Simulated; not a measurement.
# Cs2Cl6Au2, a composed functional: a self-consistent calculation at fixed positions

Program: an electronic-structure code (development build), plane waves with its own PAW datasets. The cell is strained, with displaced atoms. It was generated, and needn't be a real material.

## Input

Lengths are in Å, energies in eV and positions fractional. Keys for the starting density, mixing and convergence are left out.

```yaml
crystal:
  lattice:
    - [-3.625715, 3.585078, 5.016564]
    - [3.614274, -3.52899, 4.96814]
    - [3.625961, 3.529235, -4.976345]
  atoms:
    - { symbol: Cs, position: [0.747381, 0.249727, 0.49864] }
    - { symbol: Cs, position: [0.249507, 0.748352, 0.499685] }
    - { symbol: Cl, position: [0.2597, 0.261502, 0.522492] }
    - { symbol: Cl, position: [0.264051, 0.738682, 0.997261] }
    - { symbol: Cl, position: [0.735242, 0.731875, 0.472432] }
    - { symbol: Cl, position: [0.739681, 0.262025, 0.997319] }
    - { symbol: Au, position: [0.503512, 0.50578, 0.009519] }
    - { symbol: Cl, position: [0.197016, 0.205363, 0.99761] }
    - { symbol: Cl, position: [0.801153, 0.796161, 0.002609] }
    - { symbol: Au, position: [0.997314, 0.001731, 0.991505] }
kpoints:
  mp_grid: { grid: [2, 2, 2], shift: [0, 0, 0] }
magnetization:
  spin_polarized: false
scf:
  occupations: { method: fermi_dirac }
hamiltonian:
  pseudopotentials: { kind: paw }
  xc: { preset: r2scan0, exx: 0.158 }
basis:
  ecutwfc: 500
```

## Result

The hybrid ran on the mesh above. Its free energy and density were then corrected to a 3×3×4 mesh, by adding the change that an r2SCAN run showed between the two meshes.

- Free energy: -44205.7865 eV per cell, -4420.5786 eV per atom (its zero depends on the PAW datasets)
- Valence electrons: 98
- k-points at the start of the run: 8
- Spin: not polarised

Electrons near each atom are the smooth valence density's integral over a sphere (radii in Å: Cs 1.40, Cl 1.28, Au 1.40). The spheres may overlap, only waves up to 11 Å⁻¹ are summed, and the values aren't ionic charges.

| Atom | Electrons |
|---|---|
| Cs 1 | 6.69 |
| Cs 2 | 6.69 |
| Cl 3 | 6.26 |
| Cl 4 | 6.26 |
| Cl 5 | 6.27 |
| Cl 6 | 6.25 |
| Au 7 | 17.84 |
| Cl 8 | 6.73 |
| Cl 9 | 6.57 |
| Au 10 | 18.60 |

Long-wave Fourier components of the smooth valence density, as the integral over the cell of the density times exp(-iG·r), in electrons:

| h k l | d, Å | Re | Im |
|---|---|---|---|
| 1 0 -1 | 5.868 | 1.81 | -1.12 |
| 0 1 0 | 5.855 | 1.31 | 0.34 |
| 1 0 0 | 5.825 | 1.90 | 0.62 |
| 0 1 -1 | 5.763 | 1.58 | -1.38 |
| 0 0 1 | 5.075 | 30.9 | -0.14 |
| 1 -1 0 | 5.074 | 30.9 | 0.78 |
| 1 1 -1 | 4.992 | 32.5 | -0.97 |
| 1 -1 -1 | 3.620 | 26.4 | 1.12 |
| 2 0 -1 | 3.576 | 27.7 | 0.46 |
| 1 1 0 | 3.570 | 27.5 | -1.00 |
| 1 -1 1 | 3.557 | 26.0 | 0.49 |
| 1 1 -2 | 3.547 | 27.1 | -0.95 |
| 0 2 -1 | 3.542 | 27.0 | -0.64 |
| 2 -1 -1 | 3.076 | 3.38 | -0.74 |

This state isn't known to be the ground state.
